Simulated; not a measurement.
# Sn4Zn4Zr2, a composed functional: a self-consistent calculation at fixed positions

Program: an electronic-structure code (development build), plane waves with its own PAW datasets. The cell is a known structure type with other elements put in, at an estimated volume. It was generated, and needn't be a real material.

## Input

Lengths are in Å, energies in eV and positions fractional. Keys for the starting density, mixing and convergence are left out.

```yaml
crystal:
  lattice:
    - [4.388268, 0.0, 0.0]
    - [0.0, 4.388268, 0.0]
    - [0.0, 0.0, 10.601082]
  atoms:
    - { symbol: Sn, position: [0.0, 0.5, 0.866] }
    - { symbol: Sn, position: [0.5, 0.0, 0.134] }
    - { symbol: Zn, position: [0.0, 0.5, 0.614] }
    - { symbol: Zn, position: [0.5, 0.0, 0.386] }
    - { symbol: Zr, position: [0.0, 0.5, 0.248] }
    - { symbol: Zr, position: [0.5, 0.0, 0.752] }
    - { symbol: Sn, position: [0.0, 0.0, 0.5] }
    - { symbol: Sn, position: [0.5, 0.5, 0.5] }
    - { symbol: Zn, position: [0.0, 0.0, 0.0] }
    - { symbol: Zn, position: [0.5, 0.5, 0.0] }
kpoints:
  mp_grid: { grid: [3, 3, 1], shift: [0, 0, 0] }
magnetization:
  spin_polarized: false
scf:
  occupations: { method: fermi_dirac }
hamiltonian:
  pseudopotentials: { kind: paw }
  xc:
    exchange: pbe
    correlation: pbe
    exx: { coeff: 0.227, omega: 0.23 }
basis:
  ecutwfc: 420
```

## Result

The hybrid ran on the mesh above. Its free energy and density were then corrected to a 4×4×2 mesh, by adding the change that a PBE run showed between the two meshes.

- Free energy: -45755.5973 eV per cell, -4575.5597 eV per atom (its zero depends on the PAW datasets)
- Valence electrons: 128
- k-points at the start of the run: 3
- Spin: not polarised

Electrons near each atom are the smooth valence density's integral over a sphere (radii in Å: Sn 1.40, Zn 1.40, Zr 1.40). The spheres may overlap, only waves up to 11 Å⁻¹ are summed, and the values aren't ionic charges.

| Atom | Electrons |
|---|---|
| Sn 1 | 12.48 |
| Sn 2 | 12.48 |
| Zn 3 | 11.70 |
| Zn 4 | 11.70 |
| Zr 5 | 9.68 |
| Zr 6 | 9.68 |
| Sn 7 | 12.56 |
| Sn 8 | 12.56 |
| Zn 9 | 11.40 |
| Zn 10 | 11.40 |

Long-wave Fourier components of the smooth valence density, as its integral over the cell times exp(-iG·r), in electrons:

| h k l | d, Å | Re | Im |
|---|---|---|---|
| 0 0 1 | 10.601 | -2.89 | 0.00 |
| 0 0 2 | 5.301 | 25.9 | 0.00 |
| 0 1 1 | 4.055 | 0.00 | -12.4 |
| 0 1 -1 | 4.055 | 0.00 | 12.4 |
| 1 0 1 | 4.055 | 0.00 | 12.4 |
| 1 0 -1 | 4.055 | 0.00 | -12.4 |
| 0 0 3 | 3.534 | -5.90 | 0.00 |
| 0 1 2 | 3.380 | 0.00 | 0.28 |
| 0 1 -2 | 3.380 | 0.00 | -0.28 |
| 1 0 2 | 3.380 | 0.00 | -0.28 |
| 1 0 -2 | 3.380 | 0.00 | 0.28 |
| 1 1 0 | 3.103 | -12.1 | 0.00 |
| 1 -1 0 | 3.103 | -12.1 | 0.00 |
| 1 1 1 | 2.978 | 2.34 | 0.00 |

This state isn't known to be the ground state.
